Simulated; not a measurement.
# Sn3Y, r2SCAN with spin-orbit coupling: a self-consistent calculation at fixed positions

Program: an electronic-structure code (development build), plane waves with its own PAW datasets. The cell is strained, with displaced atoms. It was generated, and needn't be a real material.

## Input

Lengths are in Å, energies in eV and positions fractional. Keys for the starting density, mixing and convergence are left out.

```yaml
crystal:
  lattice:
    - [4.744471, -0.059086, -0.047817]
    - [-0.059086, 4.762059, 0.063562]
    - [-0.047817, 0.063562, 4.746043]
  atoms:
    - { symbol: Sn, position: [0.047536, 0.478864, 0.533296] }
    - { symbol: Sn, position: [0.5434, 0.930124, 0.500705] }
    - { symbol: Sn, position: [0.495099, 0.483002, 0.984814] }
    - { symbol: "Y", position: [0.054454, 0.048253, 0.949472] }
kpoints:
  mp_grid: { grid: [4, 4, 4], shift: [0.0, 0.5, 0.0] }
magnetization:
  noncollinear: true
  spin_orbit: true
scf:
  occupations: { method: fermi_dirac }
hamiltonian:
  pseudopotentials: { kind: paw_fr }
  xc: r2scan
basis:
  ecutwfc: 500
```

## Result

- Free energy: -21941.1822 eV per cell, -5485.2955 eV per atom (its zero depends on the PAW datasets)
- Energy extrapolated to zero smearing: -21941.1436 eV per cell
- Valence electrons: 53
- k-points at the start of the run: 32
- Spin: spinor wavefunctions, with every site's spin moment under 0.01 μB

Electrons near each atom are the smooth valence density's integral over a sphere (radii in Å: Sn 1.40, Y 1.40). The spheres may overlap, only waves up to 11 Å⁻¹ are summed, and the values aren't ionic charges.

| Atom | Electrons |
|---|---|
| Sn 1 | 12.29 |
| Sn 2 | 12.23 |
| Sn 3 | 12.27 |
| Y 4 | 8.88 |

Long-wave Fourier components of the smooth valence density, as its integral over the cell times exp(-iG·r), in electrons:

| h k l | d, Å | Re | Im |
|---|---|---|---|
| 0 1 0 | 4.760 | -4.44 | -0.36 |
| 0 0 1 | 4.744 | -3.40 | 5.82 |
| 1 0 0 | 4.743 | -3.73 | -3.23 |
| 0 1 1 | 3.405 | -2.13 | -6.21 |
| 1 -1 0 | 3.401 | -0.14 | 8.78 |
| 1 0 -1 | 3.388 | -4.66 | -4.68 |
| 1 0 1 | 3.322 | -2.30 | 0.66 |
| 1 1 0 | 3.319 | -4.22 | -2.31 |
| 0 1 -1 | 3.317 | -3.96 | -4.37 |
| 1 -1 -1 | 2.808 | 25.4 | -9.69 |
| 1 1 1 | 2.726 | 25.9 | -1.31 |
| 1 -1 1 | 2.722 | 23.4 | -7.89 |
| 1 1 -1 | 2.714 | 24.7 | -1.87 |
| 0 2 0 | 2.380 | 19.7 | 5.91 |

This state isn't known to be the ground state.
